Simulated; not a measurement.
# F8Cu2, LDA: a self-consistent calculation at fixed positions

Program: an electronic-structure code (development build), plane waves with its own PAW datasets. The cell is a known structure type with other elements put in, at an estimated volume. It was generated, and needn't be a real material.

## Input

Lengths are in Å, energies in eV and positions fractional. Keys for the starting density, mixing and convergence are left out.

```yaml
crystal:
  lattice:
    - [2.66488621, 0.0, -4.56928073]
    - [0.0, 5.12165661, 0.0]
    - [2.66579811, 0.0, 4.56928073]
  atoms:
    - { symbol: F, position: [0.6614, 0.4142, 0.3519] }
    - { symbol: F, position: [0.8386, 0.9142, 0.6481] }
    - { symbol: F, position: [0.3386, 0.5858, 0.6481] }
    - { symbol: F, position: [0.1614, 0.0858, 0.3519] }
    - { symbol: Cu, position: [0.0, 0.0, 0.0] }
    - { symbol: Cu, position: [0.5, 0.5, 0.0] }
    - { symbol: F, position: [0.1693, 0.2976, 0.9255] }
    - { symbol: F, position: [0.3307, 0.7976, 0.0745] }
    - { symbol: F, position: [0.8307, 0.7024, 0.0745] }
    - { symbol: F, position: [0.6693, 0.2024, 0.9255] }
kpoints:
  mp_grid: { grid: [4, 4, 4], shift: [0.0, 0.0, 0.0] }
magnetization:
  spin_polarized: false
scf:
  occupations: { method: fermi_dirac }
hamiltonian:
  pseudopotentials: { kind: paw }
  xc: lda
basis:
  ecutwfc: 420
```

## Result

- Free energy: -19448.4012 eV per cell, -1944.8401 eV per atom (its zero depends on the PAW datasets)
- Energy extrapolated to zero smearing: -19448.2654 eV per cell
- Valence electrons: 94
- k-points at the start of the run: 30
- Spin: not polarised

Electrons near each atom are the smooth valence density's integral over a sphere (radii in Å: F 0.96, Cu 1.40). The spheres may overlap, only waves up to 11 Å⁻¹ are summed, and the values aren't ionic charges.

| Atom | Electrons |
|---|---|
| F 1 | 6.61 |
| F 2 | 6.61 |
| F 3 | 6.61 |
| F 4 | 6.61 |
| Cu 5 | 20.67 |
| Cu 6 | 20.67 |
| F 7 | 6.61 |
| F 8 | 6.61 |
| F 9 | 6.61 |
| F 10 | 6.61 |

Long-wave Fourier components of the smooth valence density, as its integral over the cell times exp(-iG·r), in electrons:

| h k l | d, Å | Re | Im |
|---|---|---|---|
| 0 0 1 | 4.605 | 40.0 | 0.00 |
| 0 1 1 | 3.424 | 0.39 | 0.00 |
| 0 1 -1 | 3.424 | -0.39 | 0.00 |
| 1 1 0 | 3.424 | 36.9 | 0.00 |
| 1 -1 0 | 3.424 | 36.9 | 0.00 |
| 1 1 -1 | 3.410 | 36.7 | 0.00 |
| 1 -1 -1 | 3.410 | 36.7 | 0.00 |
| 2 0 -1 | 2.645 | 29.1 | 0.00 |
| 0 2 0 | 2.561 | 19.4 | 0.00 |
| 1 1 1 | 2.364 | 4.99 | 0.00 |
| 1 -1 1 | 2.364 | 4.99 | 0.00 |
| 1 1 -2 | 2.350 | 12.1 | 0.00 |
| 1 -1 -2 | 2.350 | 12.1 | 0.00 |
| 2 1 -1 | 2.350 | -7.39 | 0.00 |

This state isn't known to be the ground state.
